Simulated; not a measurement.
# Be2Cl6, a composed functional: a self-consistent calculation at fixed positions

Program: an electronic-structure code (development build), plane waves with its own PAW datasets. The cell is a known structure type with other elements put in, at an estimated volume. It was generated, and needn't be a real material.

## Input

Lengths are in Å, energies in eV and positions fractional. Keys for the starting density, mixing and convergence are left out.

```yaml
crystal:
  lattice:
    - [3.204528, 5.531909, 0.0]
    - [3.204528, -5.531909, 0.0]
    - [2.118521, 0.0, -5.562127]
  atoms:
    - { symbol: Be, position: [0.1662, 0.8338, 0.0] }
    - { symbol: Be, position: [0.8338, 0.1662, 0.0] }
    - { symbol: Cl, position: [0.2199, 0.2199, 0.7525] }
    - { symbol: Cl, position: [0.7801, 0.7801, 0.2475] }
    - { symbol: Cl, position: [0.4187, 0.0635, 0.2463] }
    - { symbol: Cl, position: [0.9365, 0.5813, 0.7537] }
    - { symbol: Cl, position: [0.5813, 0.9365, 0.7537] }
    - { symbol: Cl, position: [0.0635, 0.4187, 0.2463] }
kpoints:
  mp_grid: { grid: [2, 2, 2], shift: [0, 0, 0] }
magnetization:
  spin_polarized: false
scf:
  occupations: { method: methfessel_paxton, width: 0.0913 }
hamiltonian:
  pseudopotentials: { kind: paw }
  xc:
    exchange: hjs_pbesol
    correlation: pbesol
    exx: { coeff: 0.275, omega: 0.204 }
basis:
  ecutwfc: 420
```

## Result

The hybrid ran on the mesh above. Its free energy and density were then corrected to a 4×4×3 mesh, by adding the change that a PBEsol run showed between the two meshes.

- Free energy: -6590.1959 eV per cell, -823.7745 eV per atom (its zero depends on the PAW datasets)
- Valence electrons: 46
- k-points at the start of the run: 6
- Spin: not polarised

Electrons near each atom are the smooth valence density's integral over a sphere (radii in Å: Be 1.31, Cl 1.28). The spheres may overlap, only waves up to 11 Å⁻¹ are summed, and the values aren't ionic charges.

| Atom | Electrons |
|---|---|
| Be 1 | 1.19 |
| Be 2 | 1.19 |
| Cl 3 | 6.04 |
| Cl 4 | 6.04 |
| Cl 5 | 6.03 |
| Cl 6 | 6.03 |
| Cl 7 | 6.03 |
| Cl 8 | 6.03 |

Long-wave Fourier components of the smooth valence density, as its integral over the cell times exp(-iG·r), in electrons:

| h k l | d, Å | Re | Im |
|---|---|---|---|
| 0 0 1 | 5.562 | 3.02 | 0.00 |
| 1 -1 0 | 5.532 | -3.63 | 0.00 |
| 0 1 0 | 5.267 | 3.65 | 0.00 |
| 1 0 0 | 5.267 | 3.65 | 0.00 |
| 0 1 1 | 4.613 | 2.02 | 0.00 |
| 1 0 1 | 4.613 | 2.02 | 0.00 |
| 1 -1 1 | 3.922 | -0.74 | 0.00 |
| 1 -1 -1 | 3.922 | -0.74 | 0.00 |
| 0 1 -1 | 3.338 | -0.33 | 0.00 |
| 1 0 -1 | 3.338 | -0.33 | 0.00 |
| 1 1 1 | 3.145 | 1.30 | 0.00 |
| 1 -2 0 | 3.140 | -0.09 | 0.00 |
| 2 -1 0 | 3.140 | -0.09 | 0.00 |
| 1 1 0 | 2.995 | -19.2 | 0.00 |

This state isn't known to be the ground state.
